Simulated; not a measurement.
# W2Rh6, PBE: a self-consistent calculation at fixed positions

Program: an electronic-structure code (development build), plane waves with its own PAW datasets. The cell is strained, with displaced atoms. It was generated, and needn't be a real material.

## Input

Lengths are in Å, energies in eV and positions fractional. Keys for the starting density, mixing and convergence are left out.

```yaml
crystal:
  lattice:
    - [5.484975, -0.075403, -0.05185]
    - [-2.807788, 4.670485, 0.035279]
    - [-0.041362, 0.008616, 4.548379]
  atoms:
    - { symbol: W, position: [0.297017, 0.682065, 0.335924] }
    - { symbol: W, position: [0.683008, 0.335343, 0.757751] }
    - { symbol: Rh, position: [0.831717, 0.659188, 0.264078] }
    - { symbol: Rh, position: [0.186882, 0.860501, 0.769542] }
    - { symbol: Rh, position: [0.329258, 0.175006, 0.231574] }
    - { symbol: Rh, position: [0.137847, 0.317668, 0.7817] }
    - { symbol: Rh, position: [0.814948, 0.209517, 0.248766] }
    - { symbol: Rh, position: [0.640539, 0.83616, 0.761998] }
kpoints:
  mp_grid: { grid: [4, 4, 4], shift: [0.5, 0.5, 0.0] }
magnetization:
  spin_polarized: false
scf:
  occupations: { method: fermi_dirac }
  lower_state_search: "off"
hamiltonian:
  pseudopotentials: { kind: paw }
  xc: pbe
basis:
  ecutwfc: 420
```

## Result

- Free energy: -59187.2582 eV per cell, -7398.4073 eV per atom (its zero depends on the PAW datasets)
- Energy extrapolated to zero smearing: -59187.1455 eV per cell
- Valence electrons: 130
- k-points at the start of the run: 32
- Spin: not polarised

Electrons near each atom are the smooth valence density's integral over a sphere (radii in Å: W 1.40, Rh 1.40). The spheres may overlap, only waves up to 11 Å⁻¹ are summed, and the values aren't ionic charges.

| Atom | Electrons |
|---|---|
| W 1 | 12.63 |
| W 2 | 12.61 |
| Rh 3 | 16.59 |
| Rh 4 | 16.67 |
| Rh 5 | 16.54 |
| Rh 6 | 16.55 |
| Rh 7 | 16.72 |
| Rh 8 | 16.52 |

Long-wave Fourier components of the smooth valence density, as the integral over the cell of the density times exp(-iG·r), in electrons:

| h k l | d, Å | Re | Im |
|---|---|---|---|
| 1 -1 0 | 4.777 | -6.44 | -3.53 |
| 1 0 0 | 4.662 | 3.92 | -0.45 |
| 0 1 0 | 4.631 | 2.93 | -3.66 |
| 0 0 1 | 4.548 | 1.09 | 1.20 |
| 1 -1 -1 | 3.324 | 16.1 | -2.78 |
| 1 0 -1 | 3.278 | -5.43 | 1.62 |
| 1 -1 1 | 3.265 | -8.61 | -0.42 |
| 0 1 1 | 3.251 | -3.77 | -1.05 |
| 0 1 -1 | 3.239 | 9.84 | -11.8 |
| 1 0 1 | 3.233 | 8.17 | -1.61 |
| 2 -1 0 | 2.741 | -6.22 | -3.78 |
| 1 -2 0 | 2.723 | -5.23 | -1.72 |
| 1 1 0 | 2.659 | -6.73 | -8.51 |
| 2 -2 0 | 2.388 | -23.7 | -4.52 |

This state isn't known to be the ground state.
